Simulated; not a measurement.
# F6VHf, PBE: a self-consistent calculation at fixed positions

Program: an electronic-structure code (development build), plane waves with its own PAW datasets. The cell matches entry 1532184 of the Crystallography Open Database, at 1.024 times its volume per atom.

## Input

Lengths are in Å, energies in eV and positions fractional. Keys for the starting density, mixing and convergence are left out.

```yaml
crystal:
  lattice:
    - [0.0, 4.052302, 4.052302]
    - [4.052302, 0.0, 4.052302]
    - [4.052302, 4.052302, 0.0]
  atoms:
    - { symbol: F, position: [0.24491, 0.24491, 0.75509] }
    - { symbol: F, position: [0.75509, 0.75509, 0.24491] }
    - { symbol: F, position: [0.75509, 0.24491, 0.24491] }
    - { symbol: F, position: [0.24491, 0.75509, 0.75509] }
    - { symbol: F, position: [0.24491, 0.75509, 0.24491] }
    - { symbol: F, position: [0.75509, 0.24491, 0.75509] }
    - { symbol: V, position: [0.5, 0.5, 0.5] }
    - { symbol: Hf, position: [0.0, 0.0, 0.0] }
kpoints:
  mp_grid: { grid: [4, 4, 4], shift: [0.0, 0.0, 0.0] }
magnetization:
  spin_polarized: false
scf:
  occupations: { method: fermi_dirac }
  lower_state_search: "off"
hamiltonian:
  pseudopotentials: { kind: paw }
  xc: pbe
basis:
  ecutwfc: 420
```

## Result

- Free energy: -23492.0319 eV per cell, -2936.5040 eV per atom (its zero depends on the PAW datasets)
- Energy extrapolated to zero smearing: -23491.8549 eV per cell
- Valence electrons: 81
- k-points at the start of the run: 8
- Spin: not polarised

Electrons near each atom are the smooth valence density's integral over a sphere (radii in Å: F 0.96, V 1.40, Hf 1.40). The spheres may overlap, only waves up to 11 Å⁻¹ are summed, and the values aren't ionic charges.

| Atom | Electrons |
|---|---|
| F 1 | 6.76 |
| F 2 | 6.76 |
| F 3 | 6.76 |
| F 4 | 6.76 |
| F 5 | 6.76 |
| F 6 | 6.76 |
| V 7 | 12.22 |
| Hf 8 | 24.66 |

Long-wave Fourier components of the smooth valence density, as its integral over the cell times exp(-iG·r), in electrons:

| h k l | d, Å | Re | Im |
|---|---|---|---|
| 0 0 1 | 4.679 | 12.1 | 0.00 |
| 0 1 0 | 4.679 | 12.1 | 0.00 |
| 1 0 0 | 4.679 | 12.1 | 0.00 |
| 1 1 1 | 4.679 | 12.1 | 0.00 |
| 0 1 1 | 4.052 | 42.3 | 0.00 |
| 1 0 1 | 4.052 | 42.3 | 0.00 |
| 1 1 0 | 4.052 | 42.3 | 0.00 |
| 0 1 -1 | 2.865 | 14.2 | 0.00 |
| 1 0 -1 | 2.865 | 14.2 | 0.00 |
| 1 1 2 | 2.865 | 14.2 | 0.00 |
| 1 2 1 | 2.865 | 14.2 | 0.00 |
| 1 -1 0 | 2.865 | 14.2 | 0.00 |
| 2 1 1 | 2.865 | 14.2 | 0.00 |
| 1 1 -1 | 2.444 | 7.50 | 0.00 |

This state isn't known to be the ground state.
